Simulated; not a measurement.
# Na2N4Rh2Ga3P3, PBEsol: a self-consistent calculation at fixed positions

Program: an electronic-structure code (development build), plane waves with its own PAW datasets. The cell is a stack of two films. It was generated, and needn't be a real material.

## Input

Lengths are in Å, energies in eV and positions fractional. Keys for the starting density, mixing and convergence are left out.

```yaml
crystal:
  lattice:
    - [3.479741, 0.039792, 0.070304]
    - [-0.741876, 3.139681, -0.094923]
    - [0.388812, -0.465847, 19.145151]
  atoms:
    - { symbol: Na, position: [0.509836, 0.461459, 0.164693] }
    - { symbol: Na, position: [0.191119, 0.77628, 0.366139] }
    - { symbol: "N", position: [0.789423, 0.132225, 0.106268] }
    - { symbol: "N", position: [0.512136, 0.465823, 0.305946] }
    - { symbol: "N", position: [0.51916, 0.45894, 0.025955] }
    - { symbol: "N", position: [0.151407, 0.77202, 0.234015] }
    - { symbol: Rh, position: [0.203276, 0.741463, 0.06286] }
    - { symbol: Rh, position: [0.884619, 0.13288, 0.270849] }
    - { symbol: Ga, position: [0.42935, 0.523138, 0.466525] }
    - { symbol: Ga, position: [0.023633, 0.091843, 0.647119] }
    - { symbol: Ga, position: [0.518385, 0.596747, 0.829715] }
    - { symbol: P, position: [0.986184, 0.520213, 0.559045] }
    - { symbol: P, position: [0.548658, 0.06912, 0.746611] }
    - { symbol: P, position: [0.999044, 0.535048, 0.925066] }
kpoints:
  mp_grid: { grid: [5, 6, 1], shift: [0.0, 0.0, 0.5] }
magnetization:
  spin_polarized: false
scf:
  occupations: { method: fermi_dirac }
  lower_state_search: "off"
hamiltonian:
  pseudopotentials: { kind: paw }
  xc: pbesol
basis:
  ecutwfc: 420
```

## Result

- Free energy: -30581.3528 eV per cell, -2184.3823 eV per atom (its zero depends on the PAW datasets)
- Energy extrapolated to zero smearing: -30581.2347 eV per cell
- Valence electrons: 126
- k-points at the start of the run: 16
- Spin: not polarised

Electrons near each atom are the smooth valence density's integral over a sphere (radii in Å: Na 1.40, N 1.02, Rh 1.40, Ga 1.40, P 1.39). The spheres may overlap, only waves up to 11 Å⁻¹ are summed, and the values aren't ionic charges.

| Atom | Electrons |
|---|---|
| Na 1 | 9.15 |
| Na 2 | 8.96 |
| N 3 | 4.59 |
| N 4 | 4.73 |
| N 5 | 4.84 |
| N 6 | 4.86 |
| Rh 7 | 16.75 |
| Rh 8 | 16.96 |
| Ga 9 | 11.99 |
| Ga 10 | 12.13 |
| Ga 11 | 12.27 |
| P 12 | 4.57 |
| P 13 | 4.56 |
| P 14 | 4.07 |

Long-wave Fourier components of the smooth valence density, as its integral over the cell times exp(-iG·r), in electrons:

| h k l | d, Å | Re | Im |
|---|---|---|---|
| 0 0 1 | 19.115 | 5.04 | -23.1 |
| 0 0 2 | 9.558 | -9.32 | -6.38 |
| 0 0 3 | 6.372 | 3.50 | -4.78 |
| 0 0 4 | 4.779 | 0.21 | -19.0 |
| 0 0 5 | 3.823 | -8.31 | -33.0 |
| 1 0 0 | 3.395 | -3.22 | -11.8 |
| 1 0 1 | 3.359 | -9.46 | -2.20 |
| 1 0 -1 | 3.326 | -3.50 | 4.99 |
| 1 0 2 | 3.228 | -6.45 | -28.9 |
| 0 0 6 | 3.186 | 5.91 | 10.2 |
| 1 0 -2 | 3.171 | -5.46 | -0.65 |
| 0 1 0 | 3.145 | -13.6 | 8.52 |
| 0 1 -1 | 3.128 | -5.87 | 6.77 |
| 0 1 1 | 3.079 | -4.05 | 9.13 |

This state isn't known to be the ground state.
